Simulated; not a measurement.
# Ru2Si2Ce, PBE: a self-consistent calculation at fixed positions

Program: an electronic-structure code (development build), plane waves with its own PAW datasets. The cell matches entry 1527725 of the Crystallography Open Database, at 0.997 times its volume per atom.

## Input

Lengths are in Å, energies in eV and positions fractional. Keys for the starting density, mixing and convergence are left out.

```yaml
crystal:
  lattice:
    - [-2.09069615, 2.09069615, 4.89277853]
    - [2.09069615, -2.09069615, 4.89277853]
    - [2.09069615, 2.09069615, -4.89277853]
  atoms:
    - { symbol: Ru, position: [0.75, 0.25, 0.5], spin: 2.0 }
    - { symbol: Ru, position: [0.25, 0.75, 0.5], spin: 2.0 }
    - { symbol: Si, position: [0.3684, 0.3684, 0.0], spin: 0.0 }
    - { symbol: Si, position: [0.6316, 0.6316, 0.0], spin: 0.0 }
    - { symbol: Ce, position: [0.0, 0.0, 0.0], spin: 1.0 }
kpoints:
  mp_grid: { grid: [5, 5, 6], shift: [0.0, 0.0, 0.5] }
magnetization:
  spin_polarized: true
scf:
  occupations: { method: fermi_dirac }
hamiltonian:
  pseudopotentials: { kind: paw }
  xc: pbe
basis:
  ecutwfc: 420
```

## Result

- Free energy: -19609.0057 eV per cell, -3921.8011 eV per atom (its zero depends on the PAW datasets)
- Energy extrapolated to zero smearing: -19608.9107 eV per cell
- Valence electrons: 52
- k-points at the start of the run: 45
- Spin: collinear
- Total spin moment of the cell: about 0.5 μB

Electrons near each atom are the smooth valence density's integral over a sphere (radii in Å: Ru 1.40, Si 1.40, Ce 1.40). The spheres may overlap, only waves up to 11 Å⁻¹ are summed, and the values aren't ionic charges. The spin moments are the program's own, from other spheres that don't overlap.

| Atom | Electrons | Spin moment, μB |
|---|---|---|
| Ru 1 | 15.45 | -0.02 |
| Ru 2 | 15.45 | -0.02 |
| Si 3 | 3.92 | 0.00 |
| Si 4 | 3.92 | 0.00 |
| Ce 5 | 9.32 | 0.48 |

Long-wave Fourier components of the smooth valence density, as its integral over the cell times exp(-iG·r), in electrons:

| h k l | d, Å | Re | Im |
|---|---|---|---|
| 1 1 -1 | 4.893 | -18.6 | 0.00 |
| 0 1 0 | 3.845 | 3.95 | 0.00 |
| 0 1 -1 | 3.845 | 3.95 | 0.00 |
| 1 0 0 | 3.845 | 3.95 | 0.00 |
| 1 0 -1 | 3.845 | 3.95 | 0.00 |
| 0 0 1 | 2.957 | -12.6 | 0.00 |
| 1 -1 0 | 2.957 | -12.6 | 0.00 |
| 1 2 -2 | 2.572 | 4.34 | 0.00 |
| 1 2 -1 | 2.572 | 4.34 | 0.00 |
| 2 1 -2 | 2.572 | 4.34 | 0.00 |
| 2 1 -1 | 2.572 | 4.34 | 0.00 |
| 0 2 -1 | 2.530 | 19.2 | 0.00 |
| 1 1 0 | 2.530 | 19.2 | 0.00 |
| 1 1 -2 | 2.530 | 19.2 | 0.00 |

This state isn't known to be the ground state. An open f shell has many self-consistent states, and a run often ends in a higher one.
